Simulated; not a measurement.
# Rb3Cl6Sc, r2SCAN: a self-consistent calculation at fixed positions

Program: an electronic-structure code (development build), plane waves with its own PAW datasets. The cell is a known structure type with other elements put in, at an estimated volume. It was generated, and needn't be a real material.

## Input

Lengths are in Å, energies in eV and positions fractional. Keys for the starting density, mixing and convergence are left out.

```yaml
crystal:
  lattice:
    - [0.0, 5.487861, 5.487861]
    - [5.487861, 0.0, 5.487861]
    - [5.487861, 5.487861, 0.0]
  atoms:
    - { symbol: Rb, position: [0.25, 0.25, 0.25] }
    - { symbol: Rb, position: [0.75, 0.75, 0.75] }
    - { symbol: Rb, position: [0.5, 0.5, 0.5] }
    - { symbol: Cl, position: [0.238, 0.762, 0.762] }
    - { symbol: Cl, position: [0.762, 0.238, 0.762] }
    - { symbol: Cl, position: [0.762, 0.238, 0.238] }
    - { symbol: Cl, position: [0.238, 0.762, 0.238] }
    - { symbol: Cl, position: [0.762, 0.762, 0.238] }
    - { symbol: Cl, position: [0.238, 0.238, 0.762] }
    - { symbol: Sc, position: [0.0, 0.0, 0.0] }
kpoints:
  mp_grid: { grid: [3, 3, 3], shift: [0.0, 0.0, 0.0] }
magnetization:
  spin_polarized: false
scf:
  occupations: { method: fermi_dirac, width: 0.0757 }
  lower_state_search: "off"
hamiltonian:
  pseudopotentials: { kind: paw }
  xc: r2scan
basis:
  ecutwfc: 500
```

## Result

- Free energy: -18498.3044 eV per cell, -1849.8304 eV per atom (its zero depends on the PAW datasets)
- Energy extrapolated to zero smearing: -18498.3044 eV per cell
- Valence electrons: 80
- k-points at the start of the run: 4
- Spin: not polarised

Electrons near each atom are the smooth valence density's integral over a sphere (radii in Å: Rb 1.40, Cl 1.28, Sc 1.40). The spheres may overlap, only waves up to 11 Å⁻¹ are summed, and the values aren't ionic charges.

| Atom | Electrons |
|---|---|
| Rb 1 | 7.42 |
| Rb 2 | 7.42 |
| Rb 3 | 7.58 |
| Cl 4 | 6.23 |
| Cl 5 | 6.23 |
| Cl 6 | 6.23 |
| Cl 7 | 6.23 |
| Cl 8 | 6.23 |
| Cl 9 | 6.23 |
| Sc 10 | 9.24 |

Long-wave Fourier components of the smooth valence density, as its integral over the cell times exp(-iG·r), in electrons:

| h k l | d, Å | Re | Im |
|---|---|---|---|
| 0 0 1 | 6.337 | 4.66 | 0.00 |
| 0 1 0 | 6.337 | 4.66 | 0.00 |
| 1 0 0 | 6.337 | 4.66 | 0.00 |
| 1 1 1 | 6.337 | 4.66 | 0.00 |
| 0 1 1 | 5.488 | 13.9 | 0.00 |
| 1 0 1 | 5.488 | 13.9 | 0.00 |
| 1 1 0 | 5.488 | 13.9 | 0.00 |
| 0 1 -1 | 3.881 | 14.4 | 0.00 |
| 1 0 -1 | 3.881 | 14.4 | 0.00 |
| 1 1 2 | 3.881 | 14.4 | 0.00 |
| 1 -1 0 | 3.881 | 14.4 | 0.00 |
| 1 2 1 | 3.881 | 14.4 | 0.00 |
| 2 1 1 | 3.881 | 14.4 | 0.00 |
| 0 1 2 | 3.309 | 1.30 | 0.00 |

This state isn't known to be the ground state.
